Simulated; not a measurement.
# V2Al2O8Li2, r2SCAN: a self-consistent calculation at fixed positions

Program: an electronic-structure code (development build), plane waves with its own PAW datasets. The cell is a known structure type with other elements put in, at an estimated volume. It was generated, and needn't be a real material.

## Input

Lengths are in Å, energies in eV and positions fractional. Keys for the starting density, mixing and convergence are left out.

```yaml
crystal:
  lattice:
    - [2.800925, 4.285914, 0.0]
    - [2.800925, -4.285914, 0.0]
    - [0.0, 0.0, -6.208785]
  atoms:
    - { symbol: V, position: [0.851, 0.149, 0.75] }
    - { symbol: V, position: [0.149, 0.851, 0.25] }
    - { symbol: Al, position: [0.5, 0.5, 0.0] }
    - { symbol: Al, position: [0.5, 0.5, 0.5] }
    - { symbol: O, position: [0.7335, 0.7717, 0.75] }
    - { symbol: O, position: [0.2665, 0.2283, 0.25] }
    - { symbol: O, position: [0.7717, 0.7335, 0.25] }
    - { symbol: O, position: [0.2283, 0.2665, 0.75] }
    - { symbol: O, position: [0.2584, 0.7416, 0.4686] }
    - { symbol: O, position: [0.7416, 0.2584, 0.9686] }
    - { symbol: O, position: [0.7416, 0.2584, 0.5314] }
    - { symbol: O, position: [0.2584, 0.7416, 0.0314] }
    - { symbol: Li, position: [0.1641, 0.8359, 0.75] }
    - { symbol: Li, position: [0.8359, 0.1641, 0.25] }
kpoints:
  mp_grid: { grid: [4, 4, 3], shift: [0.0, 0.0, 0.5] }
magnetization:
  spin_polarized: false
scf:
  occupations: { method: cold, width: 0.0682 }
  lower_state_search: "off"
hamiltonian:
  pseudopotentials: { kind: paw }
  xc: r2scan
basis:
  ecutwfc: 500
```

## Result

- Free energy: -11887.2149 eV per cell, -849.0868 eV per atom (its zero depends on the PAW datasets)
- Energy extrapolated to zero smearing: -11887.2106 eV per cell
- Valence electrons: 86
- k-points at the start of the run: 14
- Spin: not polarised

Electrons near each atom are the smooth valence density's integral over a sphere (radii in Å: V 1.40, Al 1.40, O 0.95, Li 1.40). The spheres may overlap, only waves up to 11 Å⁻¹ are summed, and the values aren't ionic charges.

| Atom | Electrons |
|---|---|
| V 1 | 14.97 |
| V 2 | 14.97 |
| Al 3 | 2.26 |
| Al 4 | 2.26 |
| O 5 | 5.79 |
| O 6 | 5.79 |
| O 7 | 5.79 |
| O 8 | 5.79 |
| O 9 | 5.84 |
| O 10 | 5.84 |
| O 11 | 5.84 |
| O 12 | 5.84 |
| Li 13 | 3.47 |
| Li 14 | 3.47 |

Long-wave Fourier components of the smooth valence density, as its integral over the cell times exp(-iG·r), in electrons:

| h k l | d, Å | Re | Im |
|---|---|---|---|
| 0 1 0 | 4.689 | 11.2 | 0.00 |
| 1 0 0 | 4.689 | 11.2 | 0.00 |
| 1 -1 0 | 4.286 | -6.42 | 0.00 |
| 0 1 1 | 3.742 | 15.5 | 0.00 |
| 0 1 -1 | 3.742 | -15.5 | 0.00 |
| 1 0 1 | 3.742 | -15.5 | 0.00 |
| 1 0 -1 | 3.742 | 15.5 | 0.00 |
| 1 -1 1 | 3.527 | -18.0 | 0.00 |
| 1 -1 -1 | 3.527 | 18.0 | 0.00 |
| 0 0 2 | 3.104 | -21.2 | 0.00 |
| 1 1 0 | 2.801 | 19.7 | 0.00 |
| 0 1 2 | 2.589 | -11.9 | 0.00 |
| 0 1 -2 | 2.589 | -11.9 | 0.00 |
| 1 0 2 | 2.589 | -11.9 | 0.00 |

This state isn't known to be the ground state.
